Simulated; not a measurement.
# Pd6Cm2, revPBE: a self-consistent calculation at fixed positions

Program: an electronic-structure code (development build), plane waves with its own PAW datasets. The cell matches entry 1524326 of the Crystallography Open Database, at 0.984 times its volume per atom.

## Input

Lengths are in Å, energies in eV and positions fractional. Keys for the starting density, mixing and convergence are left out.

```yaml
crystal:
  lattice:
    - [4.12538, 0.0, 4.12538]
    - [0.0, 4.12538, 0.0]
    - [4.12538, 0.0, -4.12538]
  atoms:
    - { symbol: Pd, position: [0.25, 0.5, 0.75], spin: 1, spin_axis: [0.94868, 0.0, -0.31623] }
    - { symbol: Pd, position: [0.75, 0.5, 0.25], spin: 1, spin_axis: [-0.31623, 0.0, 0.94868] }
    - { symbol: Pd, position: [0.0, 0.0, 0.5], spin: 1, spin_axis: [0.94868, 0.0, -0.31623] }
    - { symbol: Pd, position: [0.5, 0.0, 0.0], spin: 1, spin_axis: [-0.31623, 0.0, 0.94868] }
    - { symbol: Pd, position: [0.25, 0.5, 0.25], spin: 1, spin_axis: [0.94868, 0.0, -0.31623] }
    - { symbol: Pd, position: [0.75, 0.5, 0.75], spin: 1, spin_axis: [-0.31623, 0.0, 0.94868] }
    - { symbol: Cm, position: [0.0, 0.0, 0.0], spin: 7, spin_axis: [0.94868, 0.0, -0.31623] }
    - { symbol: Cm, position: [0.5, 0.0, 0.5], spin: 7, spin_axis: [-0.31623, 0.0, 0.94868] }
kpoints:
  mp_grid: { grid: [3, 4, 3], shift: [0.5, 0.5, 0.5] }
magnetization:
  noncollinear: true
  spin_orbit: false
scf:
  occupations: { method: methfessel_paxton, width: 0.0323 }
hamiltonian:
  pseudopotentials: { kind: paw }
  xc: revpbe
basis:
  ecutwfc: 420
```

## Result

- Free energy: -74295.1299 eV per cell, -9286.8912 eV per atom (its zero depends on the PAW datasets)
- Energy extrapolated to zero smearing: -74295.1293 eV per cell
- Valence electrons: 144
- k-points at the start of the run: 8
- Spin: spinor wavefunctions
- Total spin moment of the cell: about (3.2, 0.0, 3.2) μB

Electrons near each atom are the smooth valence density's integral over a sphere (radii in Å: Pd 1.40, Cm 1.40). The spheres may overlap, only waves up to 11 Å⁻¹ are summed, and the values aren't ionic charges. The spin moments are the program's own, under a smooth weight round each atom that overlaps its neighbours', so an atom can show some of a neighbour's spin and they needn't add up to the total.

| Atom | Electrons | Spin moment (x, y, z), μB |
|---|---|---|
| Pd 1 | 17.34 | 0.02, 0.00, 0.02 |
| Pd 2 | 17.34 | 0.02, 0.00, 0.02 |
| Pd 3 | 17.35 | 0.03, 0.00, 0.03 |
| Pd 4 | 17.35 | 0.03, 0.00, 0.03 |
| Pd 5 | 17.34 | 0.02, 0.00, 0.02 |
| Pd 6 | 17.34 | 0.02, 0.00, 0.02 |
| Cm 7 | 15.55 | 5.43, 0.00, -2.79 |
| Cm 8 | 15.55 | -2.79, 0.00, 5.43 |

Long-wave Fourier components of the smooth valence density, as its integral over the cell times exp(-iG·r), in electrons:

| h k l | d, Å | Re | Im |
|---|---|---|---|
| 0 1 0 | 4.125 | -3.45 | 0.00 |
| 1 0 1 | 4.125 | -3.47 | 0.00 |
| 1 0 -1 | 4.125 | -3.47 | 0.00 |
| 0 0 2 | 2.917 | -4.19 | 0.00 |
| 1 1 1 | 2.917 | -4.19 | 0.00 |
| 1 1 -1 | 2.917 | -4.19 | 0.00 |
| 1 -1 1 | 2.917 | -4.19 | 0.00 |
| 1 -1 -1 | 2.917 | -4.19 | 0.00 |
| 2 0 0 | 2.917 | -4.19 | 0.00 |
| 0 1 2 | 2.382 | 70.4 | 0.00 |
| 0 1 -2 | 2.382 | 70.4 | 0.00 |
| 2 1 0 | 2.382 | 70.4 | 0.00 |
| 2 -1 0 | 2.382 | 70.4 | 0.00 |
| 0 2 0 | 2.063 | 57.9 | 0.00 |

This state isn't known to be the ground state. An open f shell has many self-consistent states, and a run often ends in a higher one.
